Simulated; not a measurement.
# O4Bi2IEr, PBE: a self-consistent calculation at fixed positions

Program: an electronic-structure code (development build), plane waves with its own PAW datasets. The cell is a slab in vacuum. It was generated, and needn't be a real material.

## Input

Lengths are in Å, energies in eV and positions fractional. Keys for the starting density, mixing and convergence are left out.

```yaml
crystal:
  lattice:
    - [3.815125, 0.0, 0.0]
    - [-0.017806, -3.72082, 0.0]
    - [0.0, 0.0, 25.27090797]
  atoms:
    - { symbol: O, position: [0.486376, 0.976192, 0.38704618] }
    - { symbol: O, position: [0.991423, 0.490695, 0.38878247] }
    - { symbol: O, position: [0.451208, 0.928135, 0.66364485] }
    - { symbol: O, position: [0.948525, 0.41951, 0.66271196] }
    - { symbol: Bi, position: [0.495686, 0.479083, 0.43332567] }
    - { symbol: Bi, position: [0.461338, 0.460344, 0.61919479] }
    - { symbol: I, position: [0.992372, 0.958395, 0.52634428] }
    - { symbol: Er, position: [0.006431, 0.006133, 0.33635515] }
kpoints:
  mp_grid: { grid: [5, 5, 1], shift: [0.5, 0.0, 0.0] }
magnetization:
  spin_polarized: true
scf:
  occupations: { method: fermi_dirac }
hamiltonian:
  pseudopotentials: { kind: paw }
  xc: pbe
efield:
  axis: 3
  dipole_correction: true
basis:
  ecutwfc: 420
```

## Result

- Free energy: -46660.6730 eV per cell, -5832.5841 eV per atom (its zero depends on the PAW datasets)
- Energy extrapolated to zero smearing: -46660.5594 eV per cell
- Valence electrons: 93
- k-points at the start of the run: 13
- Spin: collinear
- Total spin moment of the cell: about 4.0 μB

Electrons near each atom are the smooth valence density's integral over a sphere (radii in Å: O 0.95, Bi 1.40, I 1.40, Er 1.40). The spheres may overlap, only waves up to 11 Å⁻¹ are summed, and the values aren't ionic charges. The spin moments are the program's own, from other spheres that don't overlap.

| Atom | Electrons | Spin moment, μB |
|---|---|---|
| O 1 | 5.75 | 0.01 |
| O 2 | 5.74 | 0.01 |
| O 3 | 5.48 | 0.53 |
| O 4 | 5.43 | 0.61 |
| Bi 5 | 12.80 | 0.00 |
| Bi 6 | 12.88 | 0.00 |
| I 7 | 15.13 | 0.02 |
| Er 8 | 20.04 | 2.46 |

Long-wave Fourier components of the smooth valence density, as its integral over the cell times exp(-iG·r), in electrons:

| h k l | d, Å | Re | Im |
|---|---|---|---|
| 0 0 1 | 25.271 | -67.5 | -9.30 |
| 0 0 2 | 12.636 | 12.6 | 11.0 |
| 0 0 3 | 8.424 | 28.4 | -5.31 |
| 0 0 4 | 6.318 | -30.1 | -1.69 |
| 0 0 5 | 5.054 | 3.96 | 4.85 |
| 0 0 6 | 4.212 | 18.8 | -4.62 |
| 1 0 0 | 3.815 | 9.55 | -2.75 |
| 1 0 1 | 3.772 | -4.19 | -12.7 |
| 1 0 -1 | 3.772 | -5.44 | 16.3 |
| 0 1 0 | 3.721 | 9.33 | -0.91 |
| 0 1 1 | 3.681 | -3.91 | -14.3 |
| 0 1 -1 | 3.681 | -4.96 | 14.2 |
| 1 0 2 | 3.652 | -4.29 | 13.1 |
| 1 0 -2 | 3.652 | -2.17 | -12.2 |

This state isn't known to be the ground state. An open f shell has many self-consistent states, and a run often ends in a higher one.
